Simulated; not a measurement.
# PbPt3, r2SCAN: a self-consistent calculation at fixed positions

Program: an electronic-structure code (development build), plane waves with its own PAW datasets. The cell is strained, with displaced atoms. It was generated, and needn't be a real material.

## Input

Lengths are in Å, energies in eV and positions fractional. Keys for the starting density, mixing and convergence are left out.

```yaml
crystal:
  lattice:
    - [3.996837, -0.084411, -0.011586]
    - [-0.084411, 4.092151, 0.105079]
    - [-0.011586, 0.105079, 4.065879]
  atoms:
    - { symbol: Pb, position: [0.9392, 0.021271, 0.957592] }
    - { symbol: Pt, position: [0.031535, 0.463855, 0.516059] }
    - { symbol: Pt, position: [0.479578, 0.947096, 0.491462] }
    - { symbol: Pt, position: [0.54219, 0.50314, 0.999083] }
kpoints:
  mp_grid: { grid: [5, 5, 5], shift: [0.5, 0.5, 0.0] }
magnetization:
  spin_polarized: false
scf:
  occupations: { method: gaussian, width: 0.2629 }
  lower_state_search: "off"
hamiltonian:
  pseudopotentials: { kind: paw }
  xc: r2scan
basis:
  ecutwfc: 500
```

## Result

- Free energy: -49530.7553 eV per cell, -12382.6888 eV per atom (its zero depends on the PAW datasets)
- Energy extrapolated to zero smearing: -49530.7387 eV per cell
- Valence electrons: 68
- k-points at the start of the run: 63
- Spin: not polarised

Electrons near each atom are the smooth valence density's integral over a sphere (radii in Å: Pb 1.40, Pt 1.40). The spheres may overlap, only waves up to 11 Å⁻¹ are summed, and the values aren't ionic charges.

| Atom | Electrons |
|---|---|
| Pb 1 | 12.39 |
| Pt 2 | 17.17 |
| Pt 3 | 17.15 |
| Pt 4 | 17.18 |

Long-wave Fourier components of the smooth valence density, as its integral over the cell times exp(-iG·r), in electrons:

| h k l | d, Å | Re | Im |
|---|---|---|---|
| 0 1 0 | 4.085 | -4.43 | 0.34 |
| 0 0 1 | 4.062 | -4.19 | 3.27 |
| 1 0 0 | 3.994 | -4.28 | 2.73 |
| 0 1 1 | 2.957 | -2.76 | -1.56 |
| 1 -1 0 | 2.917 | -3.44 | 7.54 |
| 1 0 -1 | 2.854 | -2.95 | 5.40 |
| 1 0 1 | 2.842 | -4.06 | 11.9 |
| 0 1 -1 | 2.809 | -3.98 | -1.93 |
| 1 1 0 | 2.799 | -2.83 | -6.03 |
| 1 -1 -1 | 2.415 | 30.2 | -5.62 |
| 1 1 1 | 2.340 | 27.9 | 3.86 |
| 1 -1 1 | 2.326 | 26.8 | -3.44 |
| 1 1 -1 | 2.271 | 27.7 | 1.79 |
| 0 2 0 | 2.043 | 22.1 | 5.60 |

This state isn't known to be the ground state.
